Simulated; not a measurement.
# Ga2B2O6, PBE: a self-consistent calculation at fixed positions

Program: an electronic-structure code (development build), plane waves with its own PAW datasets. The cell matches entry 1520321 of the Crystallography Open Database, at 1.030 times its volume per atom.

## Input

Lengths are in Å, energies in eV and positions fractional. Keys for the starting density, mixing and convergence are left out.

```yaml
crystal:
  lattice:
    - [2.305321, 3.992928, 0.0]
    - [-2.305321, 3.992928, 0.0]
    - [0.0, -2.661952, 4.771776]
  atoms:
    - { symbol: Ga, position: [0.0, 0.0, 0.0] }
    - { symbol: Ga, position: [0.5, 0.5, 0.5] }
    - { symbol: B, position: [0.25, 0.25, 0.75] }
    - { symbol: B, position: [0.75, 0.75, 0.25] }
    - { symbol: O, position: [0.55201, 0.25, 0.75] }
    - { symbol: O, position: [0.94799, 0.55201, 0.75] }
    - { symbol: O, position: [0.25, 0.94799, 0.75] }
    - { symbol: O, position: [0.44799, 0.75, 0.25] }
    - { symbol: O, position: [0.05201, 0.44799, 0.25] }
    - { symbol: O, position: [0.75, 0.05201, 0.25] }
kpoints:
  mp_grid: { grid: [5, 5, 4], shift: [0.5, 0.5, 0.0] }
magnetization:
  spin_polarized: false
scf:
  occupations: { method: fermi_dirac }
  lower_state_search: "off"
hamiltonian:
  pseudopotentials: { kind: paw }
  xc: pbe
basis:
  ecutwfc: 420
```

## Result

- Free energy: -11288.5797 eV per cell, -1128.8580 eV per atom (its zero depends on the PAW datasets)
- Energy extrapolated to zero smearing: -11288.5797 eV per cell
- Valence electrons: 68
- k-points at the start of the run: 33
- Spin: not polarised

Electrons near each atom are the smooth valence density's integral over a sphere (radii in Å: Ga 1.40, B 1.15, O 0.95). The spheres may overlap, only waves up to 11 Å⁻¹ are summed, and the values aren't ionic charges.

| Atom | Electrons |
|---|---|
| Ga 1 | 12.63 |
| Ga 2 | 12.63 |
| B 3 | 5.12 |
| B 4 | 5.12 |
| O 5 | 5.92 |
| O 6 | 5.92 |
| O 7 | 5.92 |
| O 8 | 5.92 |
| O 9 | 5.92 |
| O 10 | 5.92 |

Long-wave Fourier components of the smooth valence density, as its integral over the cell times exp(-iG·r), in electrons:

| h k l | d, Å | Re | Im |
|---|---|---|---|
| 0 1 -1 | 3.487 | 12.8 | 0.00 |
| 1 0 -1 | 3.487 | 12.8 | 0.00 |
| 1 1 0 | 3.487 | 12.8 | 0.00 |
| 0 1 1 | 2.665 | 21.7 | 0.00 |
| 1 0 1 | 2.665 | 21.7 | 0.00 |
| 1 1 -2 | 2.665 | 21.7 | 0.00 |
| 0 0 2 | 2.386 | -8.43 | 0.00 |
| 1 2 -1 | 2.305 | 6.35 | 0.00 |
| 1 -1 0 | 2.305 | 6.35 | 0.00 |
| 2 1 -1 | 2.305 | 6.35 | 0.00 |
| 1 2 0 | 2.076 | 16.1 | 0.00 |
| 1 2 -2 | 2.076 | -16.1 | 0.00 |
| 1 -1 1 | 2.076 | 16.1 | 0.00 |
| 1 -1 -1 | 2.076 | -16.1 | 0.00 |

This state isn't known to be the ground state.
